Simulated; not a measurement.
# CoN3Ca2, a composed functional: a self-consistent calculation at fixed positions

Program: an electronic-structure code (development build), plane waves with its own PAW datasets. The cell is a known structure type with other elements put in, then strained and with its atoms displaced. It was generated, and needn't be a real material.

## Input

Lengths are in Å, energies in eV and positions fractional. Keys for the starting density, mixing and convergence are left out.

```yaml
crystal:
  lattice:
    - [2.462719, 2.265299, 0.040205]
    - [2.591539, -2.401911, -0.106404]
    - [1.752364, -0.388648, -10.524571]
  atoms:
    - { symbol: Co, position: [0.71743, 0.697411, 0.49401], spin: 3.0 }
    - { symbol: "N", position: [0.192204, 0.184812, 0.500773] }
    - { symbol: "N", position: [0.838294, 0.847396, 0.319868] }
    - { symbol: Ca, position: [0.29246, 0.304827, 0.272931] }
    - { symbol: Ca, position: [0.173704, 0.155072, 0.724382] }
    - { symbol: "N", position: [0.730401, 0.723526, 0.66307] }
kpoints:
  mp_grid: { grid: [5, 5, 2], shift: [0, 0, 0] }
magnetization:
  spin_polarized: true
scf:
  occupations: { method: fermi_dirac }
hamiltonian:
  pseudopotentials: { kind: paw }
  xc:
    exchange: pbe
    correlation: pbe
    exx: { coeff: 0.293, omega: 0.279 }
basis:
  ecutwfc: 420
```

## Result

- Free energy: -9909.0529 eV per cell, -1651.5088 eV per atom (its zero depends on the PAW datasets)
- Energy extrapolated to zero smearing: -9909.0397 eV per cell
- Valence electrons: 52
- k-points at the start of the run: 26
- Spin: collinear
- Total spin moment of the cell: about 2.1 μB

Electrons near each atom are the smooth valence density's integral over a sphere (radii in Å: Co 1.39, N 1.02, Ca 1.40). The spheres may overlap, only waves up to 11 Å⁻¹ are summed, and the values aren't ionic charges. The spin moments are the program's own, from other spheres that don't overlap.

| Atom | Electrons | Spin moment, μB |
|---|---|---|
| Co 1 | 16.74 | 2.49 |
| N 2 | 4.49 | -1.02 |
| N 3 | 4.80 | 0.18 |
| Ca 4 | 8.64 | 0.02 |
| Ca 5 | 8.59 | 0.02 |
| N 6 | 4.79 | 0.03 |

Long-wave Fourier components of the smooth valence density, as its integral over the cell times exp(-iG·r), in electrons:

| h k l | d, Å | Re | Im |
|---|---|---|---|
| 0 0 1 | 10.485 | -29.0 | -0.89 |
| 0 0 2 | 5.243 | -0.90 | 0.26 |
| 0 0 3 | 3.495 | -3.22 | -0.02 |
| 0 1 1 | 3.477 | 1.27 | -7.54 |
| 0 1 0 | 3.473 | 0.25 | 4.99 |
| 1 0 0 | 3.327 | 1.45 | 5.00 |
| 1 0 1 | 3.239 | 0.22 | -8.47 |
| 0 1 2 | 3.151 | -5.01 | 15.1 |
| 0 1 -1 | 3.142 | 2.45 | -13.0 |
| 1 0 -1 | 3.108 | 0.79 | -12.6 |
| 1 0 2 | 2.905 | -3.48 | 15.3 |
| 1 0 -2 | 2.722 | -2.95 | 14.3 |
| 0 1 3 | 2.703 | 5.53 | -10.0 |
| 0 1 -2 | 2.693 | -4.50 | 13.7 |

This state isn't known to be the ground state.
